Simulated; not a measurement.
# Sr2RuO4, a composed functional: a self-consistent calculation at fixed positions

Program: an electronic-structure code (development build), plane waves with its own PAW datasets. The cell is strained, with displaced atoms. It was generated, and needn't be a real material.

## Input

Lengths are in Å, energies in eV and positions fractional. Keys for the starting density, mixing and convergence are left out.

```yaml
crystal:
  lattice:
    - [-0.011229, 3.928223, -0.101054]
    - [3.892913, -0.011229, 0.025034]
    - [1.899769, 2.124293, -6.305657]
  atoms:
    - { symbol: Sr, position: [0.349764, 0.353454, 0.289689] }
    - { symbol: Sr, position: [0.656217, 0.640292, 0.707188] }
    - { symbol: Ru, position: [0.990685, 0.002804, 0.995805] }
    - { symbol: O, position: [0.495796, 0.003776, 0.001443] }
    - { symbol: O, position: [0.007244, 0.491931, 0.996473] }
    - { symbol: O, position: [0.168295, 0.153128, 0.675077] }
    - { symbol: O, position: [0.825588, 0.834436, 0.317855] }
kpoints:
  mp_grid: { grid: [3, 3, 2], shift: [0, 0, 0] }
magnetization:
  spin_polarized: false
scf:
  occupations: { method: fermi_dirac }
hamiltonian:
  pseudopotentials: { kind: paw }
  xc: { exchange: pbe, correlation: pbe, exx: { coeff: 0.092 } }
basis:
  ecutwfc: 420
```

## Result

The hybrid ran on the mesh above. Its free energy and density were then corrected to a 5×5×3 mesh, by adding the change that a PBE run showed between the two meshes.

- Free energy: -15243.1466 eV per cell, -2177.5924 eV per atom (its zero depends on the PAW datasets)
- Valence electrons: 60
- k-points at the start of the run: 10
- Spin: not polarised

Electrons near each atom are the smooth valence density's integral over a sphere (radii in Å: Sr 1.40, Ru 1.40, O 0.95). The spheres may overlap, only waves up to 11 Å⁻¹ are summed, and the values aren't ionic charges.

| Atom | Electrons |
|---|---|
| Sr 1 | 8.10 |
| Sr 2 | 8.09 |
| Ru 3 | 15.90 |
| O 4 | 5.77 |
| O 5 | 5.77 |
| O 6 | 5.67 |
| O 7 | 5.66 |

Long-wave Fourier components of the smooth valence density, as its integral over the cell times exp(-iG·r), in electrons:

| h k l | d, Å | Re | Im |
|---|---|---|---|
| 0 0 1 | 6.261 | 16.1 | 0.28 |
| 1 0 1 | 3.801 | 9.62 | 1.08 |
| 0 1 0 | 3.731 | 9.44 | -0.49 |
| 0 1 1 | 3.704 | 9.51 | -0.31 |
| 1 0 0 | 3.690 | 9.23 | 0.50 |
| 0 0 2 | 3.131 | 4.59 | 0.22 |
| 1 0 2 | 2.936 | 8.52 | 0.44 |
| 0 1 -1 | 2.865 | 8.34 | -0.66 |
| 0 1 2 | 2.829 | 8.31 | -0.69 |
| 1 0 -1 | 2.788 | 8.13 | -0.36 |
| 1 -1 0 | 2.771 | 17.3 | 0.38 |
| 1 1 1 | 2.756 | 17.2 | 1.29 |
| 1 -1 1 | 2.578 | -4.40 | 1.01 |
| 1 1 2 | 2.549 | -4.69 | 0.28 |

This state isn't known to be the ground state.
